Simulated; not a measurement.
# Cu8Ca2S6, PBE: a self-consistent calculation at fixed positions

Program: an electronic-structure code (development build), plane waves with its own PAW datasets. The cell is a known structure type with other elements put in, at an estimated volume. It was generated, and needn't be a real material.

## Input

Lengths are in Å, energies in eV and positions fractional. Keys for the starting density, mixing and convergence are left out.

```yaml
crystal:
  lattice:
    - [3.977936, 0.0, 0.0]
    - [1.988968, -6.794416, 0.0]
    - [0.0, 0.0, -10.167634]
  atoms:
    - { symbol: Cu, position: [0.1076, 0.7848, 0.4691] }
    - { symbol: Cu, position: [0.8924, 0.2152, 0.9691] }
    - { symbol: Cu, position: [0.8924, 0.2152, 0.5309] }
    - { symbol: Cu, position: [0.1076, 0.7848, 0.0309] }
    - { symbol: Ca, position: [0.2456, 0.5088, 0.75] }
    - { symbol: Ca, position: [0.7544, 0.4912, 0.25] }
    - { symbol: S, position: [0.0684, 0.8632, 0.25] }
    - { symbol: S, position: [0.9316, 0.1368, 0.75] }
    - { symbol: S, position: [0.6492, 0.7016, 0.5536] }
    - { symbol: S, position: [0.3508, 0.2984, 0.0536] }
    - { symbol: S, position: [0.3508, 0.2984, 0.4464] }
    - { symbol: S, position: [0.6492, 0.7016, 0.9464] }
    - { symbol: Cu, position: [0.4977, 0.0046, 0.6268] }
    - { symbol: Cu, position: [0.5023, 0.9954, 0.1268] }
    - { symbol: Cu, position: [0.5023, 0.9954, 0.3732] }
    - { symbol: Cu, position: [0.4977, 0.0046, 0.8732] }
kpoints:
  mp_grid: { grid: [5, 3, 2], shift: [0.0, 0.5, 0.5] }
magnetization:
  spin_polarized: false
scf:
  occupations: { method: fermi_dirac }
  lower_state_search: "off"
hamiltonian:
  pseudopotentials: { kind: paw }
  xc: pbe
basis:
  ecutwfc: 420
```

## Result

- Free energy: -62056.1221 eV per cell, -3878.5076 eV per atom (its zero depends on the PAW datasets)
- Energy extrapolated to zero smearing: -62056.1198 eV per cell
- Valence electrons: 208
- k-points at the start of the run: 8
- Spin: not polarised

Electrons near each atom are the smooth valence density's integral over a sphere (radii in Å: Cu 1.40, Ca 1.40, S 1.32). The spheres may overlap, only waves up to 11 Å⁻¹ are summed, and the values aren't ionic charges.

| Atom | Electrons |
|---|---|
| Cu 1 | 18.84 |
| Cu 2 | 18.84 |
| Cu 3 | 18.84 |
| Cu 4 | 18.84 |
| Ca 5 | 8.30 |
| Ca 6 | 8.30 |
| S 7 | 5.48 |
| S 8 | 5.48 |
| S 9 | 5.51 |
| S 10 | 5.51 |
| S 11 | 5.51 |
| S 12 | 5.51 |
| Cu 13 | 18.75 |
| Cu 14 | 18.75 |
| Cu 15 | 18.75 |
| Cu 16 | 18.75 |

Long-wave Fourier components of the smooth valence density, as its integral over the cell times exp(-iG·r), in electrons:

| h k l | d, Å | Re | Im |
|---|---|---|---|
| 0 1 0 | 6.794 | 70.5 | 0.00 |
| 0 1 1 | 5.649 | 14.8 | 0.00 |
| 0 1 -1 | 5.649 | -14.8 | 0.00 |
| 0 0 2 | 5.084 | 51.7 | 0.00 |
| 0 1 2 | 4.071 | 16.5 | 0.00 |
| 0 1 -2 | 4.071 | 16.5 | 0.00 |
| 1 0 0 | 3.818 | -15.7 | 0.00 |
| 1 1 0 | 3.818 | -15.7 | 0.00 |
| 1 0 1 | 3.574 | -0.84 | 0.00 |
| 1 0 -1 | 3.574 | 0.84 | 0.00 |
| 1 1 1 | 3.574 | 0.84 | 0.00 |
| 1 1 -1 | 3.574 | -0.84 | 0.00 |
| 0 2 0 | 3.397 | 6.49 | 0.00 |
| 0 2 1 | 3.222 | 16.6 | 0.00 |

This state isn't known to be the ground state.
